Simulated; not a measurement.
# Cu4O4, r2SCAN: a self-consistent calculation at fixed positions

Program: an electronic-structure code (development build), plane waves with its own PAW datasets. The cell is strained, with displaced atoms. It was generated, and needn't be a real material.

## Input

Lengths are in Å, energies in eV and positions fractional. Keys for the starting density, mixing and convergence are left out.

```yaml
crystal:
  lattice:
    - [2.249719, 5.065151, 0.084105]
    - [2.35089, -1.734554, 0.017914]
    - [0.772227, -0.061542, -5.256112]
  atoms:
    - { symbol: Cu, position: [0.24535, 0.266578, 0.027925] }
    - { symbol: Cu, position: [0.72819, 0.707952, 0.026935] }
    - { symbol: Cu, position: [0.041689, 0.489047, 0.528743] }
    - { symbol: Cu, position: [0.504035, 0.058702, 0.486853] }
    - { symbol: O, position: [0.193585, 0.785803, 0.778885] }
    - { symbol: O, position: [0.696481, 0.246333, 0.760298] }
    - { symbol: O, position: [0.304764, 0.712498, 0.26] }
    - { symbol: O, position: [0.803367, 0.179066, 0.276835] }
kpoints:
  mp_grid: { grid: [4, 6, 4], shift: [0.0, 0.5, 0.0] }
magnetization:
  spin_polarized: false
scf:
  occupations: { method: gaussian, width: 0.0572 }
  lower_state_search: "off"
hamiltonian:
  pseudopotentials: { kind: paw }
  xc: r2scan
basis:
  ecutwfc: 500
```

## Result

- Free energy: -28793.3604 eV per cell, -3599.1700 eV per atom (its zero depends on the PAW datasets)
- Energy extrapolated to zero smearing: -28793.3567 eV per cell
- Valence electrons: 100
- k-points at the start of the run: 48
- Spin: not polarised

Electrons near each atom are the smooth valence density's integral over a sphere (radii in Å: Cu 1.40, O 0.95). The spheres may overlap, only waves up to 11 Å⁻¹ are summed, and the values aren't ionic charges.

| Atom | Electrons |
|---|---|
| Cu 1 | 18.95 |
| Cu 2 | 18.63 |
| Cu 3 | 19.00 |
| Cu 4 | 19.06 |
| O 5 | 5.68 |
| O 6 | 5.61 |
| O 7 | 5.72 |
| O 8 | 5.64 |

Long-wave Fourier components of the smooth valence density, as its integral over the cell times exp(-iG·r), in electrons:

| h k l | d, Å | Re | Im |
|---|---|---|---|
| 1 0 0 | 5.402 | -2.38 | -4.09 |
| 0 0 1 | 5.266 | -0.07 | -4.18 |
| 1 0 1 | 3.891 | -0.42 | 6.94 |
| 1 0 -1 | 3.662 | -1.42 | -1.96 |
| 0 1 0 | 2.829 | -4.20 | -6.21 |
| 1 -1 0 | 2.771 | -12.6 | 1.59 |
| 2 0 0 | 2.701 | -14.0 | -12.2 |
| 0 1 1 | 2.637 | -4.18 | 3.80 |
| 0 0 2 | 2.633 | 36.1 | -7.94 |
| 1 -1 -1 | 2.554 | 43.9 | 5.93 |
| 2 0 1 | 2.465 | -39.7 | 7.20 |
| 1 0 2 | 2.426 | -3.67 | -8.50 |
| 0 1 -1 | 2.369 | -4.09 | 8.10 |
| 1 -1 1 | 2.362 | 55.3 | -7.12 |

This state isn't known to be the ground state.
